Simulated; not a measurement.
# SnI4, PBE: a self-consistent calculation at fixed positions

Program: an electronic-structure code (development build), plane waves with its own PAW datasets. The cell is strained, with displaced atoms. It was generated, and needn't be a real material.

## Input

Lengths are in Å, energies in eV and positions fractional. Keys for the starting density, mixing and convergence are left out.

```yaml
crystal:
  lattice:
    - [6.059802, 0.019047, -0.019223]
    - [0.019047, 6.072415, 0.019566]
    - [-0.019223, 0.019566, 6.033496]
  atoms:
    - { symbol: Sn, position: [0.011336, 0.990491, 0.989239] }
    - { symbol: I, position: [0.249091, 0.270931, 0.248028] }
    - { symbol: I, position: [0.727131, 0.744548, 0.229566] }
    - { symbol: I, position: [0.18385, 0.714621, 0.75647] }
    - { symbol: I, position: [0.76935, 0.240126, 0.781118] }
kpoints:
  mp_grid: { grid: [3, 3, 3], shift: [0.5, 0.5, 0.5] }
magnetization:
  spin_polarized: false
scf:
  occupations: { method: fermi_dirac }
  lower_state_search: "off"
hamiltonian:
  pseudopotentials: { kind: paw }
  xc: pbe
basis:
  ecutwfc: 420
```

## Result

- Free energy: -36076.3103 eV per cell, -7215.2621 eV per atom (its zero depends on the PAW datasets)
- Energy extrapolated to zero smearing: -36076.3101 eV per cell
- Valence electrons: 82
- k-points at the start of the run: 14
- Spin: not polarised

Electrons near each atom are the smooth valence density's integral over a sphere (radii in Å: Sn 1.40, I 1.40). The spheres may overlap, only waves up to 11 Å⁻¹ are summed, and the values aren't ionic charges.

| Atom | Electrons |
|---|---|
| Sn 1 | 12.52 |
| I 2 | 15.08 |
| I 3 | 15.10 |
| I 4 | 15.21 |
| I 5 | 15.22 |

Long-wave Fourier components of the smooth valence density, as its integral over the cell times exp(-iG·r), in electrons:

| h k l | d, Å | Re | Im |
|---|---|---|---|
| 0 1 0 | 6.072 | 7.10 | 0.49 |
| 1 0 0 | 6.060 | 17.5 | 0.26 |
| 0 0 1 | 6.033 | 17.3 | 0.53 |
| 1 1 0 | 4.303 | 7.75 | 6.08 |
| 0 1 1 | 4.294 | 9.91 | 0.91 |
| 1 0 -1 | 4.289 | 11.3 | -6.43 |
| 1 -1 0 | 4.276 | 10.3 | 1.71 |
| 0 1 -1 | 4.266 | 9.95 | -0.69 |
| 1 0 1 | 4.262 | 9.36 | 11.9 |
| 1 -1 -1 | 3.504 | 4.97 | 43.5 |
| 1 1 1 | 3.503 | 3.47 | 43.4 |
| 1 1 -1 | 3.503 | 16.8 | -43.6 |
| 1 -1 1 | 3.474 | 10.9 | -44.5 |
| 0 2 0 | 3.036 | -31.4 | -2.73 |

This state isn't known to be the ground state.
